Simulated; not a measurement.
# Si2CaZn2, PBE: a self-consistent calculation at fixed positions

Program: an electronic-structure code (development build), plane waves with its own PAW datasets. The cell is a known structure type with other elements put in, at an estimated volume. It was generated, and needn't be a real material.

## Input

Lengths are in Å, energies in eV and positions fractional. Keys for the starting density, mixing and convergence are left out.

```yaml
crystal:
  lattice:
    - [0.0, 4.105786, 0.0]
    - [4.105786, 0.0, 0.0]
    - [2.052893, 2.052893, -5.081419]
  atoms:
    - { symbol: Si, position: [0.384, 0.384, 0.232] }
    - { symbol: Si, position: [0.616, 0.616, 0.768] }
    - { symbol: Ca, position: [0.0, 0.0, 0.0] }
    - { symbol: Zn, position: [0.75, 0.25, 0.5] }
    - { symbol: Zn, position: [0.25, 0.75, 0.5] }
kpoints:
  mp_grid: { grid: [5, 5, 4], shift: [0.0, 0.0, 0.0] }
magnetization:
  spin_polarized: false
scf:
  occupations: { method: gaussian, width: 0.0435 }
  lower_state_search: "off"
hamiltonian:
  pseudopotentials: { kind: paw }
  xc: pbe
basis:
  ecutwfc: 420
```

## Result

- Free energy: -9727.8965 eV per cell, -1945.5793 eV per atom (its zero depends on the PAW datasets)
- Energy extrapolated to zero smearing: -9727.8957 eV per cell
- Valence electrons: 42
- k-points at the start of the run: 33
- Spin: not polarised

Electrons near each atom are the smooth valence density's integral over a sphere (radii in Å: Si 1.40, Ca 1.40, Zn 1.40). The spheres may overlap, only waves up to 11 Å⁻¹ are summed, and the values aren't ionic charges.

| Atom | Electrons |
|---|---|
| Si 1 | 3.58 |
| Si 2 | 3.58 |
| Ca 3 | 8.57 |
| Zn 4 | 11.53 |
| Zn 5 | 11.53 |

Long-wave Fourier components of the smooth valence density, as its integral over the cell times exp(-iG·r), in electrons:

| h k l | d, Å | Re | Im |
|---|---|---|---|
| 0 0 1 | 5.081 | -12.4 | 0.00 |
| 0 1 0 | 3.807 | 3.91 | 0.00 |
| 0 1 1 | 3.807 | 3.90 | 0.00 |
| 1 0 0 | 3.807 | 3.91 | 0.00 |
| 1 0 1 | 3.807 | 3.90 | 0.00 |
| 1 1 1 | 2.903 | -9.23 | 0.00 |
| 1 -1 0 | 2.903 | -9.24 | 0.00 |
| 0 1 2 | 2.613 | 5.77 | 0.00 |
| 0 1 -1 | 2.613 | 5.77 | 0.00 |
| 1 0 2 | 2.613 | 5.77 | 0.00 |
| 1 0 -1 | 2.613 | 5.77 | 0.00 |
| 0 0 2 | 2.541 | 18.8 | 0.00 |
| 1 1 0 | 2.521 | 20.0 | 0.00 |
| 1 1 2 | 2.521 | 20.0 | 0.00 |

This state isn't known to be the ground state.
